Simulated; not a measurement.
# Ni4Sc4, PBE: a self-consistent calculation at fixed positions

Program: an electronic-structure code (development build), plane waves with its own PAW datasets. The cell is strained, with displaced atoms. It was generated, and needn't be a real material.

## Input

Lengths are in Å, energies in eV and positions fractional. Keys for the starting density, mixing and convergence are left out.

```yaml
crystal:
  lattice:
    - [6.17779, 0.139821, 0.111876]
    - [0.139821, 6.506078, -0.106099]
    - [0.055938, -0.05305, 3.079358]
  atoms:
    - { symbol: Ni, position: [0.01039, 0.016754, 0.07318] }
    - { symbol: Ni, position: [0.998188, 0.470288, 0.997255] }
    - { symbol: Ni, position: [0.471943, 0.021765, 0.941735] }
    - { symbol: Ni, position: [0.501616, 0.512881, 0.986855] }
    - { symbol: Sc, position: [0.246178, 0.243446, 0.462588] }
    - { symbol: Sc, position: [0.215134, 0.72985, 0.490752] }
    - { symbol: Sc, position: [0.754394, 0.251965, 0.432088] }
    - { symbol: Sc, position: [0.761456, 0.707214, 0.509657] }
kpoints:
  mp_grid: { grid: [3, 3, 6], shift: [0.0, 0.5, 0.0] }
magnetization:
  spin_polarized: false
scf:
  occupations: { method: fermi_dirac }
  lower_state_search: "off"
hamiltonian:
  pseudopotentials: { kind: paw }
  xc: pbe
basis:
  ecutwfc: 420
```

## Result

- Free energy: -31905.0262 eV per cell, -3988.1283 eV per atom (its zero depends on the PAW datasets)
- Energy extrapolated to zero smearing: -31904.9434 eV per cell
- Valence electrons: 116
- k-points at the start of the run: 28
- Spin: not polarised

Electrons near each atom are the smooth valence density's integral over a sphere (radii in Å: Ni 1.38, Sc 1.40). The spheres may overlap, only waves up to 11 Å⁻¹ are summed, and the values aren't ionic charges.

| Atom | Electrons |
|---|---|
| Ni 1 | 17.73 |
| Ni 2 | 17.89 |
| Ni 3 | 17.57 |
| Ni 4 | 17.69 |
| Sc 5 | 9.93 |
| Sc 6 | 9.73 |
| Sc 7 | 9.83 |
| Sc 8 | 9.75 |

Long-wave Fourier components of the smooth valence density, as the integral over the cell of the density times exp(-iG·r), in electrons:

| h k l | d, Å | Re | Im |
|---|---|---|---|
| 0 1 0 | 6.498 | -3.35 | -6.28 |
| 1 0 0 | 6.170 | 3.43 | -3.49 |
| 1 1 0 | 4.579 | -0.30 | -7.59 |
| 1 -1 0 | 4.377 | 0.53 | -3.91 |
| 0 2 0 | 3.249 | 28.8 | -9.55 |
| 2 0 0 | 3.085 | 29.1 | 1.25 |
| 0 0 1 | 3.076 | 27.7 | -4.04 |
| 1 2 0 | 2.930 | -2.27 | 5.02 |
| 2 1 0 | 2.837 | 3.51 | -0.66 |
| 1 -2 0 | 2.823 | -2.40 | -9.43 |
| 0 1 -1 | 2.819 | 3.92 | -2.13 |
| 1 0 1 | 2.795 | -1.47 | -13.9 |
| 0 1 1 | 2.744 | -3.77 | -7.13 |
| 2 -1 0 | 2.740 | -0.99 | 6.34 |

This state isn't known to be the ground state. Spin polarisation was switched off, and a magnetic state may lie much lower.
